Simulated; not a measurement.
# ErS2Rb, LDA with spin-orbit coupling: a self-consistent calculation at fixed positions

Program: an electronic-structure code (development build), plane waves with its own PAW datasets. The cell is a known structure type with other elements put in, at an estimated volume. It was generated, and needn't be a real material.

## Input

Lengths are in Å, energies in eV and positions fractional. Keys for the starting density, mixing and convergence are left out.

```yaml
crystal:
  lattice:
    - [2.039956, 3.533305, 0.0]
    - [-2.039956, 3.533305, 0.0]
    - [0.0, -2.355536, 7.665743]
  atoms:
    - { symbol: Er, position: [0.5, 0.5, 0.5], spin: 3, spin_axis: [-0.7417, -0.65493, 0.14477] }
    - { symbol: S, position: [0.2312, 0.2312, 0.6936] }
    - { symbol: S, position: [0.7688, 0.7688, 0.3064] }
    - { symbol: Rb, position: [0.0, 0.0, 0.0] }
kpoints:
  mp_grid: { grid: [5, 5, 3], shift: [0.0, 0.0, 0.5] }
magnetization:
  noncollinear: true
  spin_orbit: true
scf:
  occupations: { method: fermi_dirac }
hamiltonian:
  pseudopotentials: { kind: paw_fr }
  xc: lda
basis:
  ecutwfc: 420
```

## Result

- Free energy: -16793.7356 eV per cell, -4198.4339 eV per atom (its zero depends on the PAW datasets)
- Energy extrapolated to zero smearing: -16793.6184 eV per cell
- Valence electrons: 43
- k-points at the start of the run: 38
- Spin: spinor wavefunctions
- Total spin moment of the cell: about (-2.1, -1.2, -1.2) μB

Electrons near each atom are the smooth valence density's integral over a sphere (radii in Å: Er 1.40, S 1.32, Rb 1.40). The spheres may overlap, only waves up to 11 Å⁻¹ are summed, and the values aren't ionic charges. The spin moments are the program's own, under a smooth weight round each atom that overlaps its neighbours', so an atom can show some of a neighbour's spin and they needn't add up to the total.

| Atom | Electrons | Spin moment (x, y, z), μB |
|---|---|---|
| Er 1 | 19.84 | -1.91, -1.10, -1.11 |
| S 2 | 5.30 | -0.05, -0.03, -0.03 |
| S 3 | 5.30 | -0.05, -0.03, -0.03 |
| Rb 4 | 7.46 | 0.00, 0.00, 0.00 |

Long-wave Fourier components of the smooth valence density, as its integral over the cell times exp(-iG·r), in electrons:

| h k l | d, Å | Re | Im |
|---|---|---|---|
| 0 0 1 | 7.666 | -16.2 | 0.00 |
| 0 0 2 | 3.833 | 16.1 | 0.00 |
| 0 1 0 | 3.492 | -9.96 | 0.00 |
| 1 0 0 | 3.492 | -9.95 | 0.00 |
| 1 1 -1 | 3.492 | -9.96 | 0.00 |
| 0 1 -1 | 3.377 | 14.0 | 0.00 |
| 1 0 -1 | 3.377 | 14.0 | 0.00 |
| 1 1 0 | 3.377 | 14.0 | 0.00 |
| 0 1 1 | 3.010 | 23.4 | 0.00 |
| 1 0 1 | 3.010 | 23.4 | 0.00 |
| 1 1 -2 | 3.010 | 23.4 | 0.00 |
| 0 1 -2 | 2.802 | -7.40 | 0.00 |
| 1 0 -2 | 2.802 | -7.40 | 0.00 |
| 1 1 1 | 2.802 | -7.40 | 0.00 |

This state isn't known to be the ground state. An open f shell has many self-consistent states, and a run often ends in a higher one.
